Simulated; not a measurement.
# F6FeNb, PBE0: a self-consistent calculation at fixed positions

Program: an electronic-structure code (development build), plane waves with its own PAW datasets. The cell matches entry 1000243 of the Crystallography Open Database, at 0.971 times its volume per atom.

## Input

Lengths are in Å, energies in eV and positions fractional. Keys for the starting density, mixing and convergence are left out.

```yaml
crystal:
  lattice:
    - [5.367858, 0.0, 0.0]
    - [-2.683929, 4.648707, 0.0]
    - [-2.683929, 1.549569, 4.645459]
  atoms:
    - { symbol: F, position: [0.3454, 0.2543, 0.2598] }
    - { symbol: F, position: [0.7457, 0.8313, 0.2598] }
    - { symbol: F, position: [0.1687, 0.6546, 0.2598] }
    - { symbol: F, position: [0.6546, 0.7457, 0.7402] }
    - { symbol: F, position: [0.2543, 0.1687, 0.7402] }
    - { symbol: F, position: [0.8313, 0.3454, 0.7402] }
    - { symbol: Fe, position: [0.0, 0.0, 0.0] }
    - { symbol: Nb, position: [0.5, 0.5, 0.5] }
kpoints:
  mp_grid: { grid: [2, 2, 2], shift: [0, 0, 0] }
magnetization:
  spin_polarized: false
scf:
  occupations: { method: fermi_dirac }
hamiltonian:
  pseudopotentials: { kind: paw }
  xc: pbe0
basis:
  ecutwfc: 420
```

## Result

The hybrid ran on the mesh above. Its free energy and density were then corrected to a 4×4×4 mesh, by adding the change that a PBE run showed between the two meshes.

- Free energy: -13885.6762 eV per cell, -1735.7095 eV per atom (its zero depends on the PAW datasets)
- Valence electrons: 71
- k-points at the start of the run: 4
- Spin: not polarised

Electrons near each atom are the smooth valence density's integral over a sphere (radii in Å: F 0.96, Fe 1.40, Nb 1.40). The spheres may overlap, only waves up to 11 Å⁻¹ are summed, and the values aren't ionic charges.

| Atom | Electrons |
|---|---|
| F 1 | 6.79 |
| F 2 | 6.79 |
| F 3 | 6.79 |
| F 4 | 6.79 |
| F 5 | 6.79 |
| F 6 | 6.79 |
| Fe 7 | 15.52 |
| Nb 8 | 12.03 |

Long-wave Fourier components of the smooth valence density, as its integral over the cell times exp(-iG·r), in electrons:

| h k l | d, Å | Re | Im |
|---|---|---|---|
| 0 0 1 | 4.646 | 1.89 | 0.00 |
| 1 0 0 | 4.410 | 3.06 | 0.00 |
| 1 -1 -1 | 4.410 | 3.06 | 0.00 |
| 0 1 0 | 4.410 | 3.06 | 0.00 |
| 0 1 1 | 3.867 | 29.4 | 0.00 |
| 1 0 -1 | 3.867 | 29.4 | 0.00 |
| 1 -1 0 | 3.867 | 29.4 | 0.00 |
| 0 1 -1 | 2.788 | 9.74 | 0.00 |
| 1 0 1 | 2.788 | 9.74 | 0.00 |
| 1 -1 -2 | 2.788 | 9.74 | 0.00 |
| 1 1 0 | 2.684 | 3.58 | 0.00 |
| 1 -2 -1 | 2.684 | 3.58 | 0.00 |
| 2 -1 -1 | 2.684 | 3.58 | 0.00 |
| 0 1 2 | 2.390 | 4.96 | 0.00 |

A later search on this cell and these settings reached a state 20 meV per atom lower, so the state above isn't the ground state.
